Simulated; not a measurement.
# O6Ir6, PBE +U: a self-consistent calculation at fixed positions

Program: an electronic-structure code (development build), plane waves with its own PAW datasets. The cell is a known structure type with other elements put in, then strained and with its atoms displaced. It was generated, and needn't be a real material.

## Input

Lengths are in Å, energies in eV and positions fractional. Keys for the starting density, mixing and convergence are left out.

```yaml
crystal:
  lattice:
    - [12.05465, 0.151075, 0.136826]
    - [0.031296, 2.624219, 0.007995]
    - [0.048106, 0.013568, 4.371974]
  atoms:
    - { symbol: O, position: [0.244806, 0.001828, 0.039834] }
    - { symbol: O, position: [0.750184, 0.008092, 0.959976] }
    - { symbol: O, position: [0.915942, 0.002949, 0.320048] }
    - { symbol: O, position: [0.581603, 0.009799, 0.3229] }
    - { symbol: O, position: [0.417222, 0.990753, 0.683174] }
    - { symbol: O, position: [0.07633, 0.000202, 0.676958] }
    - { symbol: Ir, position: [0.914037, 0.5072, 0.820754] }
    - { symbol: Ir, position: [0.585638, 0.467316, 0.817438] }
    - { symbol: Ir, position: [0.4131, 0.481844, 0.182048] }
    - { symbol: Ir, position: [0.081181, 0.48571, 0.182805] }
    - { symbol: Ir, position: [0.252334, 0.507537, 0.536148] }
    - { symbol: Ir, position: [0.7451, 0.502822, 0.452511] }
kpoints:
  mp_grid: { grid: [2, 7, 4], shift: [0.5, 0.0, 0.5] }
magnetization:
  spin_polarized: false
scf:
  occupations: { method: methfessel_paxton, width: 0.0431 }
  lower_state_search: "off"
hamiltonian:
  pseudopotentials: { kind: paw }
  xc: pbe
  hubbard:
    projectors: all-electron-ortho-atomic
    sites: [{ species: Ir, l: d, u_eff: 3.74 }]
basis:
  ecutwfc: 420
```

## Result

- Free energy: -74967.9332 eV per cell, -6247.3278 eV per atom (its zero depends on the PAW datasets)
- Energy extrapolated to zero smearing: -74967.9330 eV per cell
- Valence electrons: 138
- k-points at the start of the run: 28
- Spin: not polarised

Electrons near each atom are the smooth valence density's integral over a sphere (radii in Å: O 0.95, Ir 1.40). The spheres may overlap, only waves up to 11 Å⁻¹ are summed, and the values aren't ionic charges.

| Atom | Electrons |
|---|---|
| O 1 | 5.38 |
| O 2 | 5.39 |
| O 3 | 5.39 |
| O 4 | 5.38 |
| O 5 | 5.37 |
| O 6 | 5.38 |
| Ir 7 | 15.81 |
| Ir 8 | 15.88 |
| Ir 9 | 15.89 |
| Ir 10 | 15.81 |
| Ir 11 | 15.89 |
| Ir 12 | 15.89 |

Eigenvalues of the Hubbard occupation matrices (for one spin):

- Ir 7 5d: 0.57 0.66 0.78 0.90 0.91
- Ir 8 5d: 0.60 0.74 0.77 0.84 0.88
- Ir 9 5d: 0.63 0.73 0.77 0.84 0.88
- Ir 10 5d: 0.59 0.67 0.77 0.89 0.91
- Ir 11 5d: 0.66 0.77 0.79 0.80 0.83
- Ir 12 5d: 0.66 0.77 0.78 0.82 0.83

Long-wave Fourier components of the smooth valence density, as its integral over the cell times exp(-iG·r), in electrons:

| h k l | d, Å | Re | Im |
|---|---|---|---|
| 1 0 0 | 12.050 | -0.21 | 0.52 |
| 2 0 0 | 6.025 | -0.49 | 0.05 |
| 0 0 1 | 4.371 | -2.40 | -0.95 |
| 1 0 1 | 4.139 | -9.54 | 0.04 |
| 1 0 -1 | 4.080 | 11.1 | 0.60 |
| 3 0 0 | 4.017 | 2.83 | 0.07 |
| 2 0 1 | 3.576 | 17.9 | 1.19 |
| 2 0 -1 | 3.501 | 17.6 | -0.09 |
| 4 0 0 | 3.012 | -0.62 | -0.02 |
| 3 0 1 | 2.991 | -24.6 | -0.58 |
| 3 0 -1 | 2.925 | 21.2 | 0.29 |
| 0 1 0 | 2.624 | -27.4 | -2.86 |
| 1 1 0 | 2.577 | 0.68 | 1.88 |
| 1 -1 0 | 2.551 | -0.23 | -1.83 |

This state isn't known to be the ground state.
